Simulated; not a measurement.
# Mo2Co2F8, PBE: a self-consistent calculation at fixed positions

Program: an electronic-structure code (development build), plane waves with its own PAW datasets. The cell is a known structure type with other elements put in, then strained and with its atoms displaced. It was generated, and needn't be a real material.

## Input

Lengths are in Å, energies in eV and positions fractional. Keys for the starting density, mixing and convergence are left out.

```yaml
crystal:
  lattice:
    - [4.810669, -0.008751, -0.041657]
    - [-0.010678, 5.891903, -0.064892]
    - [-0.090092, -0.056015, 5.091418]
  atoms:
    - { symbol: Mo, position: [0.976668, 0.213301, 0.222627] }
    - { symbol: Mo, position: [0.008033, 0.830627, 0.745319] }
    - { symbol: Co, position: [0.504816, 0.680713, 0.223773] }
    - { symbol: Co, position: [0.520622, 0.301558, 0.755612] }
    - { symbol: F, position: [0.163818, 0.903109, 0.035282] }
    - { symbol: F, position: [0.805923, 0.883799, 0.42137] }
    - { symbol: F, position: [0.762128, 0.109093, 0.921726] }
    - { symbol: F, position: [0.222098, 0.106619, 0.56803] }
    - { symbol: F, position: [0.217984, 0.371388, 0.095991] }
    - { symbol: F, position: [0.753083, 0.370394, 0.401367] }
    - { symbol: F, position: [0.720246, 0.636219, 0.873605] }
    - { symbol: F, position: [0.25037, 0.589149, 0.596396] }
kpoints:
  mp_grid: { grid: [4, 3, 4], shift: [0.5, 0.5, 0.5] }
magnetization:
  spin_polarized: false
scf:
  occupations: { method: methfessel_paxton, width: 0.0184 }
  lower_state_search: "off"
hamiltonian:
  pseudopotentials: { kind: paw }
  xc: pbe
basis:
  ecutwfc: 420
```

## Result

- Free energy: -26617.6752 eV per cell, -2218.1396 eV per atom (its zero depends on the PAW datasets)
- Energy extrapolated to zero smearing: -26617.6750 eV per cell
- Valence electrons: 118
- k-points at the start of the run: 24
- Spin: not polarised

Electrons near each atom are the smooth valence density's integral over a sphere (radii in Å: Mo 1.40, Co 1.39, F 0.96). The spheres may overlap, only waves up to 11 Å⁻¹ are summed, and the values aren't ionic charges.

| Atom | Electrons |
|---|---|
| Mo 1 | 14.57 |
| Mo 2 | 13.90 |
| Co 3 | 16.21 |
| Co 4 | 16.68 |
| F 5 | 6.93 |
| F 6 | 6.78 |
| F 7 | 6.84 |
| F 8 | 6.73 |
| F 9 | 6.95 |
| F 10 | 6.90 |
| F 11 | 6.75 |
| F 12 | 6.71 |

Long-wave Fourier components of the smooth valence density, as its integral over the cell times exp(-iG·r), in electrons:

| h k l | d, Å | Re | Im |
|---|---|---|---|
| 0 1 0 | 5.891 | -1.64 | -2.89 |
| 0 0 1 | 5.090 | 4.18 | 2.55 |
| 1 0 0 | 4.809 | -1.20 | 4.04 |
| 0 1 -1 | 3.894 | -3.32 | -3.62 |
| 0 1 1 | 3.810 | 5.51 | 3.94 |
| 1 -1 0 | 3.733 | 20.6 | 0.40 |
| 1 1 0 | 3.718 | 22.9 | 0.41 |
| 1 0 -1 | 3.542 | -1.69 | 2.85 |
| 1 0 1 | 3.450 | 0.16 | -1.76 |
| 1 1 -1 | 3.053 | 36.9 | -5.09 |
| 1 -1 -1 | 3.019 | -35.8 | 3.66 |
| 1 -1 1 | 3.001 | 38.7 | 3.41 |
| 1 1 1 | 2.954 | -32.3 | -0.98 |
| 0 2 0 | 2.945 | -23.0 | 1.44 |

This state isn't known to be the ground state.
